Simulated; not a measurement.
# I8In2Ta2, r2SCAN with spin-orbit coupling: a self-consistent calculation at fixed positions

Program: an electronic-structure code (development build), plane waves with its own PAW datasets. The cell is a known structure type with other elements put in, at an estimated volume. It was generated, and needn't be a real material.

## Input

Lengths are in Å, energies in eV and positions fractional. Keys for the starting density, mixing and convergence are left out.

```yaml
crystal:
  lattice:
    - [11.505731, 0.0, 6.106008]
    - [0.0, 4.376455, 0.0]
    - [-3.741764, 0.0, 6.106008]
  atoms:
    - { symbol: I, position: [0.11787, 0.985, 0.3111] }
    - { symbol: I, position: [0.38213, 0.485, 0.1889] }
    - { symbol: I, position: [0.88213, 0.015, 0.6889] }
    - { symbol: I, position: [0.61787, 0.515, 0.8111] }
    - { symbol: In, position: [0.0, 0.0, 0.0] }
    - { symbol: In, position: [0.5, 0.5, 0.5] }
    - { symbol: I, position: [0.13962, 0.33611, 0.83702] }
    - { symbol: I, position: [0.36038, 0.83611, 0.66298] }
    - { symbol: I, position: [0.86038, 0.66389, 0.16298] }
    - { symbol: I, position: [0.63962, 0.16389, 0.33702] }
    - { symbol: Ta, position: [0.0, 0.5, 0.5] }
    - { symbol: Ta, position: [0.5, 0.0, 0.0] }
kpoints:
  mp_grid: { grid: [2, 4, 3], shift: [0.5, 0.5, 0.5] }
magnetization:
  noncollinear: true
  spin_orbit: true
scf:
  occupations: { method: fermi_dirac, width: 0.0355 }
hamiltonian:
  pseudopotentials: { kind: paw_fr }
  xc: r2scan
basis:
  ecutwfc: 500
```

## Result

- Free energy: -91169.7486 eV per cell, -7597.4790 eV per atom (its zero depends on the PAW datasets)
- Energy extrapolated to zero smearing: -91169.7240 eV per cell
- Valence electrons: 188
- k-points at the start of the run: 6
- Spin: spinor wavefunctions, with every site's spin moment under 0.01 μB

Electrons near each atom are the smooth valence density's integral over a sphere (radii in Å: I 1.40, In 1.40, Ta 1.40). The spheres may overlap, only waves up to 11 Å⁻¹ are summed, and the values aren't ionic charges.

| Atom | Electrons |
|---|---|
| I 1 | 15.16 |
| I 2 | 15.16 |
| I 3 | 15.16 |
| I 4 | 15.16 |
| In 5 | 11.66 |
| In 6 | 11.66 |
| I 7 | 15.15 |
| I 8 | 15.15 |
| I 9 | 15.15 |
| I 10 | 15.15 |
| Ta 11 | 10.88 |
| Ta 12 | 10.88 |

Long-wave Fourier components of the smooth valence density, as its integral over the cell times exp(-iG·r), in electrons:

| h k l | d, Å | Re | Im |
|---|---|---|---|
| 2 0 0 | 6.500 | 38.8 | 0.00 |
| 1 0 -1 | 6.434 | 1.85 | 0.00 |
| 1 0 1 | 6.106 | 5.87 | 0.00 |
| 1 1 0 | 4.148 | 21.6 | 0.00 |
| 1 -1 0 | 4.148 | 21.6 | 0.00 |
| 3 0 -1 | 3.812 | 5.89 | 0.00 |
| 0 1 1 | 3.732 | 3.53 | 0.00 |
| 0 1 -1 | 3.732 | 3.53 | 0.00 |
| 2 1 0 | 3.630 | -35.0 | 0.00 |
| 2 -1 0 | 3.630 | 35.0 | 0.00 |
| 1 1 -1 | 3.619 | -42.1 | 0.00 |
| 1 -1 -1 | 3.619 | 42.1 | 0.00 |
| 3 0 1 | 3.608 | -23.7 | 0.00 |
| 0 0 2 | 3.574 | -21.8 | 0.00 |

This state isn't known to be the ground state.
